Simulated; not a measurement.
# Sr4Li4Sb4, a composed functional: a self-consistent calculation at fixed positions

Program: an electronic-structure code (development build), plane waves with its own PAW datasets. The cell is a slab in vacuum. It was generated, and needn't be a real material.

## Input

Lengths are in Å, energies in eV and positions fractional. Keys for the starting density, mixing and convergence are left out.

```yaml
crystal:
  lattice:
    - [8.188199, 0.0, 0.0]
    - [0.00917, 4.910481, 0.0]
    - [0.0, 0.0, 20.254436]
  atoms:
    - { symbol: Sr, position: [0.992868, 0.345729, 0.074657] }
    - { symbol: Sr, position: [0.494959, 0.718477, 0.270333] }
    - { symbol: Sr, position: [0.56188, 0.262849, 0.025589] }
    - { symbol: Sr, position: [0.987391, 0.754587, 0.238139] }
    - { symbol: Li, position: [0.321343, 0.776586, 0.103307] }
    - { symbol: Li, position: [0.100346, 0.319823, 0.346101] }
    - { symbol: Li, position: [0.854499, 0.741764, 0.407347] }
    - { symbol: Li, position: [0.659338, 0.300294, 0.179507] }
    - { symbol: Sb, position: [0.272416, 0.151492, 0.191249] }
    - { symbol: Sb, position: [0.234914, 0.725156, 0.408941] }
    - { symbol: Sb, position: [0.74603, 0.176874, 0.311796] }
    - { symbol: Sb, position: [0.7308, 0.749994, 0.101018] }
kpoints:
  mp_grid: { grid: [3, 4, 1], shift: [0.5, 0.0, 0.0] }
magnetization:
  spin_polarized: false
scf:
  occupations: { method: fermi_dirac }
  lower_state_search: "off"
hamiltonian:
  pseudopotentials: { kind: paw }
  xc: { exchange: pbe, correlation: lda }
basis:
  ecutwfc: 420
```

## Result

- Free energy: -41354.4906 eV per cell, -3446.2075 eV per atom (its zero depends on the PAW datasets)
- Energy extrapolated to zero smearing: -41354.3544 eV per cell
- Valence electrons: 112
- k-points at the start of the run: 7
- Spin: not polarised

Electrons near each atom are the smooth valence density's integral over a sphere (radii in Å: Sr 1.40, Li 1.40, Sb 1.40). The spheres may overlap, only waves up to 11 Å⁻¹ are summed, and the values aren't ionic charges.

| Atom | Electrons |
|---|---|
| Sr 1 | 8.04 |
| Sr 2 | 8.04 |
| Sr 3 | 8.01 |
| Sr 4 | 8.04 |
| Li 5 | 2.56 |
| Li 6 | 2.56 |
| Li 7 | 2.31 |
| Li 8 | 2.63 |
| Sb 9 | 13.23 |
| Sb 10 | 13.02 |
| Sb 11 | 13.21 |
| Sb 12 | 13.31 |

Long-wave Fourier components of the smooth valence density, as the integral over the cell of the density times exp(-iG·r), in electrons:

| h k l | d, Å | Re | Im |
|---|---|---|---|
| 0 0 1 | 20.254 | 16.3 | -78.3 |
| 0 0 2 | 10.127 | -15.4 | -9.28 |
| 1 0 0 | 8.188 | -0.88 | 4.29 |
| 1 0 1 | 7.591 | -3.20 | 13.4 |
| 1 0 -1 | 7.591 | -7.81 | 15.0 |
| 0 0 3 | 6.752 | 7.18 | -15.9 |
| 1 0 2 | 6.367 | 6.47 | 2.38 |
| 1 0 -2 | 6.367 | -7.30 | -1.40 |
| 1 0 3 | 5.209 | -3.04 | 11.5 |
| 1 0 -3 | 5.209 | -3.76 | 22.3 |
| 0 0 4 | 5.064 | -6.10 | -9.43 |
| 0 1 0 | 4.910 | 3.50 | 4.82 |
| 0 1 1 | 4.772 | 2.03 | -17.6 |
| 0 1 -1 | 4.772 | -4.29 | -5.21 |

This state isn't known to be the ground state.
